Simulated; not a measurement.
# Ti4O6, Hartree-Fock: a self-consistent calculation at fixed positions

Program: an electronic-structure code (development build), plane waves with its own PAW datasets. The cell matches entry 1010582 of the Crystallography Open Database, at 1.000 times its volume per atom.

## Input

Lengths are in Å, energies in eV and positions fractional. Keys for the starting density, mixing and convergence are left out.

```yaml
crystal:
  lattice:
    - [5.42, 0.0, 0.0]
    - [2.96542, 4.53682, 0.0]
    - [2.96542, 1.6044, 4.24365]
  atoms:
    - { symbol: Ti, position: [0.1, 0.1, 0.1] }
    - { symbol: Ti, position: [0.4, 0.4, 0.4] }
    - { symbol: Ti, position: [0.9, 0.9, 0.9] }
    - { symbol: Ti, position: [0.6, 0.6, 0.6] }
    - { symbol: O, position: [0.7, 0.8, 0.25] }
    - { symbol: O, position: [0.25, 0.7, 0.8] }
    - { symbol: O, position: [0.8, 0.25, 0.7] }
    - { symbol: O, position: [0.3, 0.2, 0.75] }
    - { symbol: O, position: [0.75, 0.3, 0.2] }
    - { symbol: O, position: [0.2, 0.75, 0.3] }
kpoints:
  mp_grid: { grid: [3, 3, 3], shift: [0, 0, 0] }
magnetization:
  spin_polarized: false
scf:
  occupations: { method: fermi_dirac, width: 0.0194 }
hamiltonian:
  pseudopotentials: { kind: paw }
  xc: hf
basis:
  ecutwfc: 420
```

## Result

The hybrid ran on the mesh above. Its free energy and density were then corrected to a 4×4×4 mesh, by adding the change that a PBE run showed between the two meshes.

- Free energy: -13236.2892 eV per cell, -1323.6289 eV per atom (its zero depends on the PAW datasets)
- Valence electrons: 84
- k-points at the start of the run: 6
- Spin: not polarised

Electrons near each atom are the smooth valence density's integral over a sphere (radii in Å: Ti 1.40, O 0.95). The spheres may overlap, only waves up to 11 Å⁻¹ are summed, and the values aren't ionic charges.

| Atom | Electrons |
|---|---|
| Ti 1 | 15.56 |
| Ti 2 | 15.56 |
| Ti 3 | 15.56 |
| Ti 4 | 15.56 |
| O 5 | 6.55 |
| O 6 | 6.55 |
| O 7 | 6.55 |
| O 8 | 6.55 |
| O 9 | 6.55 |
| O 10 | 6.55 |

Long-wave Fourier components of the smooth valence density, as its integral over the cell times exp(-iG·r), in electrons:

| h k l | d, Å | Re | Im |
|---|---|---|---|
| 0 1 1 | 3.732 | 19.9 | 0.00 |
| 1 0 1 | 3.732 | 19.9 | 0.00 |
| 1 1 0 | 3.732 | 19.9 | 0.00 |
| 1 1 2 | 2.704 | -28.9 | 0.00 |
| 1 2 1 | 2.704 | -28.9 | 0.00 |
| 2 1 1 | 2.704 | -28.9 | 0.00 |
| 0 1 -1 | 2.579 | 16.6 | 0.00 |
| 1 0 -1 | 2.579 | 16.6 | 0.00 |
| 1 -1 0 | 2.579 | 16.6 | 0.00 |
| 2 2 2 | 2.264 | -40.1 | 0.00 |
| 0 2 1 | 2.241 | 8.90 | 0.00 |
| 1 0 2 | 2.241 | 8.90 | 0.00 |
| 0 1 2 | 2.241 | -8.90 | 0.00 |
| 1 2 0 | 2.241 | -8.90 | 0.00 |

This state isn't known to be the ground state.
